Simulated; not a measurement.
# VCl2, r2SCAN: a self-consistent calculation at fixed positions

Program: an electronic-structure code (development build), plane waves with its own PAW datasets. The system is an isolated atom, molecule or cluster in a periodic box.

## Input

Lengths are in Å, energies in eV and positions fractional. Keys for the starting density, mixing and convergence are left out.

```yaml
crystal:
  lattice:
    - [12.272437, 0.0, 0.0]
    - [0.0, 12.272437, 0.0]
    - [0.0, 0.0, 12.272437]
  atoms:
    - { symbol: V, position: [0.5, 0.5, 0.5], spin: 2 }
    - { symbol: Cl, position: [0.656137923, 0.5, 0.608317643] }
    - { symbol: Cl, position: [0.343862077, 0.5, 0.608317643] }
kpoints:
  mp_grid: { grid: [1, 1, 1], shift: [0.0, 0.0, 0.0] }
magnetization:
  spin_polarized: true
scf:
  occupations: { method: fermi_dirac, width: 0.0129 }
hamiltonian:
  pseudopotentials: { kind: paw }
  xc: r2scan
basis:
  ecutwfc: 500
```

## Result

- Free energy: -5085.5606 eV per cell, -1695.1869 eV per atom (its zero depends on the PAW datasets)
- Energy extrapolated to zero smearing: -5085.5606 eV per cell
- Valence electrons: 27
- k-points at the start of the run: 1 (the crystal's symmetry wasn't imposed)
- Spin: collinear
- Total spin moment of the cell: about 3.0 μB

Electrons near each atom are the smooth valence density's integral over a sphere (radii in Å: V 1.40, Cl 1.28). The spheres may overlap, only waves up to 11 Å⁻¹ are summed, and the values aren't ionic charges. The spin moments are the program's own, from other spheres that don't overlap.

| Atom | Electrons | Spin moment, μB |
|---|---|---|
| V 1 | 11.69 | 2.36 |
| Cl 2 | 6.19 | -0.03 |
| Cl 3 | 6.18 | -0.06 |

Long-wave Fourier components of the smooth valence density, as its integral over the cell times exp(-iG·r), in electrons:

| h k l | d, Å | Re | Im |
|---|---|---|---|
| 0 0 1 | 12.272 | -22.9 | 8.87 |
| 0 1 0 | 12.272 | -26.0 | 0.00 |
| 1 0 0 | 12.272 | -19.8 | 0.01 |
| 0 1 1 | 8.678 | 22.1 | -8.46 |
| 0 1 -1 | 8.678 | 22.1 | 8.46 |
| 1 0 1 | 8.678 | 17.4 | -4.79 |
| 1 0 -1 | 8.678 | 17.5 | 4.79 |
| 1 1 0 | 8.678 | 19.1 | -0.01 |
| 1 -1 0 | 8.678 | 19.1 | -0.01 |
| 1 1 1 | 7.085 | -16.9 | 4.57 |
| 1 1 -1 | 7.085 | -16.9 | -4.57 |
| 1 -1 1 | 7.085 | -16.9 | 4.57 |
| 1 -1 -1 | 7.085 | -16.9 | -4.57 |
| 0 0 2 | 6.136 | 13.7 | -12.1 |

This state isn't known to be the ground state.
